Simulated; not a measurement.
# BaPtGe3, HSE06 with spin-orbit coupling: a self-consistent calculation at fixed positions

Program: an electronic-structure code (development build), plane waves with its own PAW datasets. The cell is strained, with displaced atoms. It was generated, and needn't be a real material.

## Input

Lengths are in Å, energies in eV and positions fractional. Keys for the starting density, mixing and convergence are left out.

```yaml
crystal:
  lattice:
    - [-0.034506, 4.741889, -0.047929]
    - [4.520387, -0.034506, -0.115266]
    - [2.372185, 2.407433, -5.198361]
  atoms:
    - { symbol: Ba, position: [0.000424, 0.028529, 0.015791] }
    - { symbol: Pt, position: [0.625511, 0.66022, 0.713031] }
    - { symbol: Ge, position: [0.398277, 0.44035, 0.200746] }
    - { symbol: Ge, position: [0.751215, 0.23147, 0.500387] }
    - { symbol: Ge, position: [0.261375, 0.771301, 0.487935] }
kpoints:
  mp_grid: { grid: [3, 3, 2], shift: [0, 0, 0] }
magnetization:
  noncollinear: true
  spin_orbit: true
scf:
  occupations: { method: fermi_dirac, width: 0.056 }
hamiltonian:
  pseudopotentials: { kind: paw_fr }
  xc: hse06
basis:
  ecutwfc: 420
```

## Result

The hybrid ran on the mesh above. Its free energy and density were then corrected to a 4×5×4 mesh, by adding the change that a PBE run showed between the two meshes.

- Free energy: -31378.2806 eV per cell, -6275.6561 eV per atom (its zero depends on the PAW datasets)
- Valence electrons: 70
- k-points at the start of the run: 10
- Spin: spinor wavefunctions, with every site's spin moment under 0.01 μB

Electrons near each atom are the smooth valence density's integral over a sphere (radii in Å: Ba 1.40, Pt 1.40, Ge 1.40). The spheres may overlap, only waves up to 11 Å⁻¹ are summed, and the values aren't ionic charges.

| Atom | Electrons |
|---|---|
| Ba 1 | 7.38 |
| Pt 2 | 17.19 |
| Ge 3 | 12.94 |
| Ge 4 | 12.99 |
| Ge 5 | 12.90 |

Long-wave Fourier components of the smooth valence density, as its integral over the cell times exp(-iG·r), in electrons:

| h k l | d, Å | Re | Im |
|---|---|---|---|
| 0 0 1 | 5.111 | -17.2 | 1.59 |
| 1 0 1 | 4.336 | -11.2 | -5.85 |
| 1 0 0 | 4.266 | -14.1 | 3.11 |
| 0 1 1 | 4.211 | -13.5 | -2.70 |
| 0 1 0 | 4.055 | -9.66 | 6.43 |
| 1 -1 0 | 3.296 | 4.99 | 6.54 |
| 1 1 1 | 3.244 | 5.09 | -3.22 |
| 1 1 2 | 2.805 | 19.4 | -0.02 |
| 1 -1 -1 | 2.799 | 21.5 | -1.31 |
| 1 0 2 | 2.795 | 16.2 | 5.06 |
| 0 1 2 | 2.789 | 17.3 | 1.52 |
| 1 -1 1 | 2.742 | 21.5 | 1.54 |
| 1 0 -1 | 2.739 | 15.5 | -3.31 |
| 1 1 0 | 2.678 | 22.9 | -3.08 |

This state isn't known to be the ground state.
